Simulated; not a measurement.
# Sn2Ho2Au2, PBE: a self-consistent calculation at fixed positions

Program: an electronic-structure code (development build), plane waves with its own PAW datasets. The cell is a known structure type with other elements put in, at an estimated volume. It was generated, and needn't be a real material.

## Input

Lengths are in Å, energies in eV and positions fractional. Keys for the starting density, mixing and convergence are left out.

```yaml
crystal:
  lattice:
    - [2.275754, 3.941721, 0.0]
    - [-2.275754, 3.941721, 0.0]
    - [0.0, 0.0, 7.239015]
  atoms:
    - { symbol: Sn, position: [0.6667, 0.6666, 0.47249] }
    - { symbol: Sn, position: [0.3334, 0.3333, 0.97249] }
    - { symbol: Ho, position: [0.0, 0.0, 0.2498] }
    - { symbol: Ho, position: [0.0, 0.0, 0.7498] }
    - { symbol: Au, position: [0.6667, 0.6666, 0.07] }
    - { symbol: Au, position: [0.3334, 0.3333, 0.57] }
kpoints:
  mp_grid: { grid: [5, 5, 3], shift: [0.0, 0.0, 0.5] }
magnetization:
  spin_polarized: false
scf:
  occupations: { method: fermi_dirac, width: 0.114 }
  lower_state_search: "off"
hamiltonian:
  pseudopotentials: { kind: paw }
  xc: pbe
basis:
  ecutwfc: 420
```

## Result

- Free energy: -60985.3809 eV per cell, -10164.2301 eV per atom (its zero depends on the PAW datasets)
- Energy extrapolated to zero smearing: -60984.5615 eV per cell
- Valence electrons: 108
- k-points at the start of the run: 24
- Spin: not polarised

Electrons near each atom are the smooth valence density's integral over a sphere (radii in Å: Sn 1.40, Ho 1.40, Au 1.40). The spheres may overlap, only waves up to 11 Å⁻¹ are summed, and the values aren't ionic charges.

| Atom | Electrons |
|---|---|
| Sn 1 | 12.50 |
| Sn 2 | 12.50 |
| Ho 3 | 19.03 |
| Ho 4 | 19.03 |
| Au 5 | 18.05 |
| Au 6 | 18.05 |

Long-wave Fourier components of the smooth valence density, as its integral over the cell times exp(-iG·r), in electrons:

| h k l | d, Å | Re | Im |
|---|---|---|---|
| 0 1 0 | 3.942 | 7.52 | -0.01 |
| 1 0 0 | 3.942 | 7.52 | 0.01 |
| 1 1 0 | 3.942 | 7.53 | 0.00 |
| 0 0 2 | 3.619 | 4.50 | -14.5 |
| 0 1 1 | 3.462 | 12.4 | 4.94 |
| 0 1 -1 | 3.462 | -12.4 | 4.93 |
| 1 0 1 | 3.462 | 12.4 | 4.93 |
| 1 0 -1 | 3.462 | -12.4 | 4.94 |
| 1 1 1 | 3.462 | -12.4 | -4.94 |
| 1 1 -1 | 3.462 | 12.4 | -4.94 |
| 0 1 2 | 2.666 | -38.4 | 5.43 |
| 0 1 -2 | 2.666 | -38.4 | -5.44 |
| 1 0 2 | 2.666 | -38.4 | 5.44 |
| 1 0 -2 | 2.666 | -38.4 | -5.43 |

This state isn't known to be the ground state.
